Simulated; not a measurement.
# O6Sb2In2, r2SCAN: a self-consistent calculation at fixed positions

Program: an electronic-structure code (development build), plane waves with its own PAW datasets. The cell is a known structure type with other elements put in, then strained and with its atoms displaced. It was generated, and needn't be a real material.

## Input

Lengths are in Å, energies in eV and positions fractional. Keys for the starting density, mixing and convergence are left out.

```yaml
crystal:
  lattice:
    - [1.755853, 3.040192, 6.2e-05]
    - [-1.756016, 3.040287, -0.00015]
    - [0.000768, -0.000185, 12.771784]
  atoms:
    - { symbol: O, position: [0.347068, 0.30716, 0.083399] }
    - { symbol: O, position: [0.652938, 0.648378, 0.587797] }
    - { symbol: O, position: [0.336507, 0.347226, 0.415888] }
    - { symbol: O, position: [0.668588, 0.666583, 0.915078] }
    - { symbol: O, position: [0.993931, 0.997508, 0.25] }
    - { symbol: O, position: [0.9945, 0.014918, 0.748881] }
    - { symbol: Sb, position: [0.323315, 0.349681, 0.246825] }
    - { symbol: Sb, position: [0.67354, 0.671754, 0.753976] }
    - { symbol: In, position: [0.030866, 0.000289, 0.999261] }
    - { symbol: In, position: [0.006149, 0.980335, 0.50255] }
kpoints:
  mp_grid: { grid: [6, 6, 2], shift: [0.0, 0.0, 0.0] }
magnetization:
  spin_polarized: false
scf:
  occupations: { method: gaussian, width: 0.0631 }
  lower_state_search: "off"
hamiltonian:
  pseudopotentials: { kind: paw }
  xc: r2scan
basis:
  ecutwfc: 500
```

## Result

- Free energy: -27629.0851 eV per cell, -2762.9085 eV per atom (its zero depends on the PAW datasets)
- Energy extrapolated to zero smearing: -27629.0837 eV per cell
- Valence electrons: 92
- k-points at the start of the run: 40
- Spin: not polarised

Electrons near each atom are the smooth valence density's integral over a sphere (radii in Å: O 0.95, Sb 1.40, In 1.40). The spheres may overlap, only waves up to 11 Å⁻¹ are summed, and the values aren't ionic charges.

| Atom | Electrons |
|---|---|
| O 1 | 5.71 |
| O 2 | 5.69 |
| O 3 | 5.67 |
| O 4 | 5.72 |
| O 5 | 5.84 |
| O 6 | 5.84 |
| Sb 7 | 13.51 |
| Sb 8 | 13.55 |
| In 9 | 11.33 |
| In 10 | 11.28 |

Long-wave Fourier components of the smooth valence density, as its integral over the cell times exp(-iG·r), in electrons:

| h k l | d, Å | Re | Im |
|---|---|---|---|
| 0 0 1 | 12.772 | 0.66 | 0.42 |
| 0 0 2 | 6.386 | -3.84 | -0.27 |
| 0 0 3 | 4.257 | -0.98 | 0.56 |
| 0 0 4 | 3.193 | 33.5 | -0.27 |
| 0 1 0 | 3.041 | 5.56 | 0.79 |
| 1 0 0 | 3.041 | 6.21 | -1.42 |
| 1 1 0 | 3.040 | 6.70 | -0.64 |
| 0 1 -1 | 2.958 | 23.1 | -1.73 |
| 1 0 1 | 2.958 | -23.4 | -0.76 |
| 0 1 1 | 2.958 | -21.0 | -0.38 |
| 1 0 -1 | 2.958 | 22.9 | -0.71 |
| 1 1 -1 | 2.958 | -25.2 | -1.70 |
| 1 1 1 | 2.958 | 21.7 | -2.54 |
| 0 1 -2 | 2.746 | 11.1 | 0.87 |

This state isn't known to be the ground state.
